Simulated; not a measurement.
# Zn2Ca2Sb2, a composed functional: a self-consistent calculation at fixed positions

Program: an electronic-structure code (development build), plane waves with its own PAW datasets. The cell is a known structure type with other elements put in, then strained and with its atoms displaced. It was generated, and needn't be a real material.

## Input

Lengths are in Å, energies in eV and positions fractional. Keys for the starting density, mixing and convergence are left out.

```yaml
crystal:
  lattice:
    - [4.469399, -0.000372, -0.011057]
    - [-0.000372, 4.519076, -0.002368]
    - [-0.018653, -0.003994, 7.558498]
  atoms:
    - { symbol: Zn, position: [0.73878, 0.251548, 0.485073] }
    - { symbol: Zn, position: [0.207266, 0.701469, 0.505277] }
    - { symbol: Ca, position: [0.26973, 0.329189, 0.154205] }
    - { symbol: Ca, position: [0.738177, 0.827653, 0.822981] }
    - { symbol: Sb, position: [0.25514, 0.273332, 0.714359] }
    - { symbol: Sb, position: [0.770247, 0.740766, 0.27956] }
kpoints:
  mp_grid: { grid: [4, 4, 3], shift: [0.5, 0.5, 0.0] }
magnetization:
  spin_polarized: false
scf:
  occupations: { method: fermi_dirac }
  lower_state_search: "off"
hamiltonian:
  pseudopotentials: { kind: paw }
  xc: { exchange: { slater: 0.29, rpbe: 0.71 }, correlation: pbe }
basis:
  ecutwfc: 420
```

## Result

- Free energy: -23049.7900 eV per cell, -3841.6317 eV per atom (its zero depends on the PAW datasets)
- Energy extrapolated to zero smearing: -23049.7413 eV per cell
- Valence electrons: 74
- k-points at the start of the run: 24
- Spin: not polarised

Electrons near each atom are the smooth valence density's integral over a sphere (radii in Å: Zn 1.40, Ca 1.40, Sb 1.40). The spheres may overlap, only waves up to 11 Å⁻¹ are summed, and the values aren't ionic charges.

| Atom | Electrons |
|---|---|
| Zn 1 | 11.25 |
| Zn 2 | 11.33 |
| Ca 3 | 8.42 |
| Ca 4 | 8.41 |
| Sb 5 | 13.22 |
| Sb 6 | 13.22 |

Long-wave Fourier components of the smooth valence density, as its integral over the cell times exp(-iG·r), in electrons:

| h k l | d, Å | Re | Im |
|---|---|---|---|
| 0 0 1 | 7.558 | -19.0 | -0.14 |
| 0 1 0 | 4.519 | -5.55 | -0.33 |
| 1 0 0 | 4.469 | 1.59 | 0.29 |
| 0 1 -1 | 3.881 | -6.53 | -4.46 |
| 0 1 1 | 3.877 | 12.4 | 4.59 |
| 1 0 -1 | 3.856 | -13.2 | 0.60 |
| 1 0 1 | 3.839 | 7.82 | -1.95 |
| 0 0 2 | 3.779 | -7.07 | -0.52 |
| 1 -1 0 | 3.178 | 11.3 | 4.20 |
| 1 1 0 | 3.178 | -12.4 | 13.3 |
| 1 1 -1 | 2.934 | -16.1 | -1.56 |
| 1 -1 -1 | 2.933 | 21.6 | 2.33 |
| 1 -1 1 | 2.927 | 14.4 | 3.26 |
| 1 1 1 | 2.925 | -16.8 | -3.94 |

This state isn't known to be the ground state.
